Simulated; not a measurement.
# In2Ge4Pr4, PBE +U: a self-consistent calculation at fixed positions

Program: an electronic-structure code (development build), plane waves with its own PAW datasets. The cell is strained, with displaced atoms. It was generated, and needn't be a real material.

## Input

Lengths are in Å, energies in eV and positions fractional. Keys for the starting density, mixing and convergence are left out.

```yaml
crystal:
  lattice:
    - [7.496986, 0.036758, 0.088591]
    - [0.036758, 7.555358, 0.088624]
    - [0.051128, 0.051147, 4.266394]
  atoms:
    - { symbol: In, position: [0.962023, 0.021904, 0.020764], spin: 0.0 }
    - { symbol: In, position: [0.505578, 0.477211, 0.949029], spin: 0.0 }
    - { symbol: Ge, position: [0.414576, 0.88319, 0.085725], spin: 0.0 }
    - { symbol: Ge, position: [0.133463, 0.383498, 0.013173], spin: 0.0 }
    - { symbol: Ge, position: [0.5917, 0.093112, 0.013044], spin: 0.0 }
    - { symbol: Ge, position: [0.883828, 0.612034, 0.044004], spin: 0.0 }
    - { symbol: Pr, position: [0.183821, 0.704773, 0.493139], spin: 2.0 }
    - { symbol: Pr, position: [0.317824, 0.167673, 0.566648], spin: 2.0 }
    - { symbol: Pr, position: [0.820097, 0.377988, 0.555542], spin: 2.0 }
    - { symbol: Pr, position: [0.682041, 0.820852, 0.512959], spin: 2.0 }
kpoints:
  mp_grid: { grid: [3, 3, 4], shift: [0.0, 0.5, 0.5] }
magnetization:
  spin_polarized: true
scf:
  occupations: { method: fermi_dirac }
hamiltonian:
  pseudopotentials: { kind: paw }
  xc: pbe
  hubbard:
    projectors: all-electron-ortho-atomic
    sites: [{ species: Pr, l: f, u_eff: 2.91 }]
basis:
  ecutwfc: 420
```

## Result

- Free energy: -56116.3291 eV per cell, -5611.6329 eV per atom (its zero depends on the PAW datasets)
- Energy extrapolated to zero smearing: -56116.2472 eV per cell
- Valence electrons: 134
- k-points at the start of the run: 18
- Spin: collinear
- Total spin moment of the cell: about 8.6 μB

Electrons near each atom are the smooth valence density's integral over a sphere (radii in Å: In 1.40, Ge 1.40, Pr 1.40). The spheres may overlap, only waves up to 11 Å⁻¹ are summed, and the values aren't ionic charges. The spin moments are the program's own, from other spheres that don't overlap.

| Atom | Electrons | Spin moment, μB |
|---|---|---|
| In 1 | 11.45 | -0.01 |
| In 2 | 11.52 | 0.00 |
| Ge 3 | 13.48 | -0.01 |
| Ge 4 | 13.05 | -0.01 |
| Ge 5 | 13.41 | -0.01 |
| Ge 6 | 13.18 | -0.01 |
| Pr 7 | 10.43 | 2.02 |
| Pr 8 | 10.47 | 2.01 |
| Pr 9 | 10.51 | 2.02 |
| Pr 10 | 10.51 | 1.99 |

Long-wave Fourier components of the smooth valence density, as its integral over the cell times exp(-iG·r), in electrons:

| h k l | d, Å | Re | Im |
|---|---|---|---|
| 0 1 0 | 7.553 | 0.10 | 1.32 |
| 1 0 0 | 7.495 | -4.01 | 2.52 |
| 1 1 0 | 5.345 | -20.5 | -0.91 |
| 1 -1 0 | 5.296 | -12.2 | -0.67 |
| 0 0 1 | 4.265 | 30.6 | -2.60 |
| 0 2 0 | 3.777 | 11.4 | 3.81 |
| 0 1 1 | 3.752 | 9.91 | -11.6 |
| 2 0 0 | 3.748 | 7.42 | 3.39 |
| 1 0 1 | 3.745 | -3.34 | 0.56 |
| 0 1 -1 | 3.677 | -7.97 | 0.33 |
| 1 0 -1 | 3.670 | -0.74 | 4.00 |
| 1 1 1 | 3.389 | -7.27 | 9.94 |
| 1 2 0 | 3.385 | 5.15 | 4.17 |
| 2 1 0 | 3.370 | -1.24 | -0.15 |

This state isn't known to be the ground state. An open f shell has many self-consistent states, and a run often ends in a higher one.
